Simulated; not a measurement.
# La2Ti2O6, r2SCAN +U: a self-consistent calculation at fixed positions

Program: an electronic-structure code (development build), plane waves with its own PAW datasets. The cell is a known structure type with other elements put in, at an estimated volume. It was generated, and needn't be a real material.

## Input

Lengths are in Å, energies in eV and positions fractional. Keys for the starting density, mixing and convergence are left out.

```yaml
crystal:
  lattice:
    - [3.74751968, 3.74751968, 0.0]
    - [0.0, 3.74751968, 3.74751968]
    - [3.74751968, 0.0, 3.74751968]
  atoms:
    - { symbol: La, position: [0.0, 0.0, 0.0] }
    - { symbol: La, position: [0.5, 0.5, 0.5] }
    - { symbol: Ti, position: [0.25, 0.25, 0.25], spin: 1.0 }
    - { symbol: Ti, position: [0.75, 0.75, 0.75], spin: 1.0 }
    - { symbol: O, position: [0.0, 0.5, 0.0] }
    - { symbol: O, position: [0.5, 0.0, 0.5] }
    - { symbol: O, position: [0.0, 0.0, 0.5] }
    - { symbol: O, position: [0.5, 0.5, 0.0] }
    - { symbol: O, position: [0.0, 0.5, 0.5] }
    - { symbol: O, position: [0.5, 0.0, 0.0] }
kpoints:
  mp_grid: { grid: [4, 4, 4], shift: [0.0, 0.0, 0.0] }
magnetization:
  spin_polarized: true
scf:
  occupations: { method: fermi_dirac }
hamiltonian:
  pseudopotentials: { kind: paw }
  xc: r2scan
  hubbard:
    projectors: all-electron-ortho-atomic
    sites: [{ species: Ti, l: d, u_eff: 3.51 }]
basis:
  ecutwfc: 500
```

## Result

- Free energy: -20960.7823 eV per cell, -2096.0782 eV per atom (its zero depends on the PAW datasets)
- Energy extrapolated to zero smearing: -20960.7676 eV per cell
- Valence electrons: 82
- k-points at the start of the run: 36 (the crystal's symmetry wasn't imposed)
- Spin: collinear
- Total spin moment of the cell: about 1.9 μB

Electrons near each atom are the smooth valence density's integral over a sphere (radii in Å: La 1.40, Ti 1.40, O 0.95). The spheres may overlap, only waves up to 11 Å⁻¹ are summed, and the values aren't ionic charges. The spin moments are the program's own, from other spheres that don't overlap.

| Atom | Electrons | Spin moment, μB |
|---|---|---|
| La 1 | 8.24 | 0.06 |
| La 2 | 8.24 | 0.06 |
| Ti 3 | 13.12 | 0.56 |
| Ti 4 | 13.13 | 0.57 |
| O 5 | 5.92 | 0.00 |
| O 6 | 5.92 | 0.00 |
| O 7 | 5.92 | -0.01 |
| O 8 | 5.92 | -0.01 |
| O 9 | 5.92 | 0.00 |
| O 10 | 5.92 | 0.00 |

Long-wave Fourier components of the smooth valence density, as its integral over the cell times exp(-iG·r), in electrons:

| h k l | d, Å | Re | Im |
|---|---|---|---|
| 0 1 0 | 4.327 | 0.00 | 0.03 |
| 0 1 1 | 3.748 | -16.1 | 0.00 |
| 1 0 1 | 3.748 | -16.1 | 0.00 |
| 1 1 0 | 3.748 | -16.1 | 0.00 |
| 0 1 -1 | 2.650 | 11.1 | 0.00 |
| 1 0 -1 | 2.650 | 11.2 | 0.00 |
| 1 1 2 | 2.650 | 11.0 | 0.00 |
| 1 -1 0 | 2.650 | 11.2 | 0.00 |
| 1 2 1 | 2.650 | 11.1 | 0.00 |
| 2 1 1 | 2.650 | 11.2 | 0.00 |
| 0 1 2 | 2.260 | 0.00 | 0.04 |
| 0 2 1 | 2.260 | 0.00 | -0.14 |
| 1 1 -1 | 2.260 | 0.00 | -0.09 |
| 1 -1 1 | 2.260 | 0.00 | 0.14 |

This state isn't known to be the ground state.
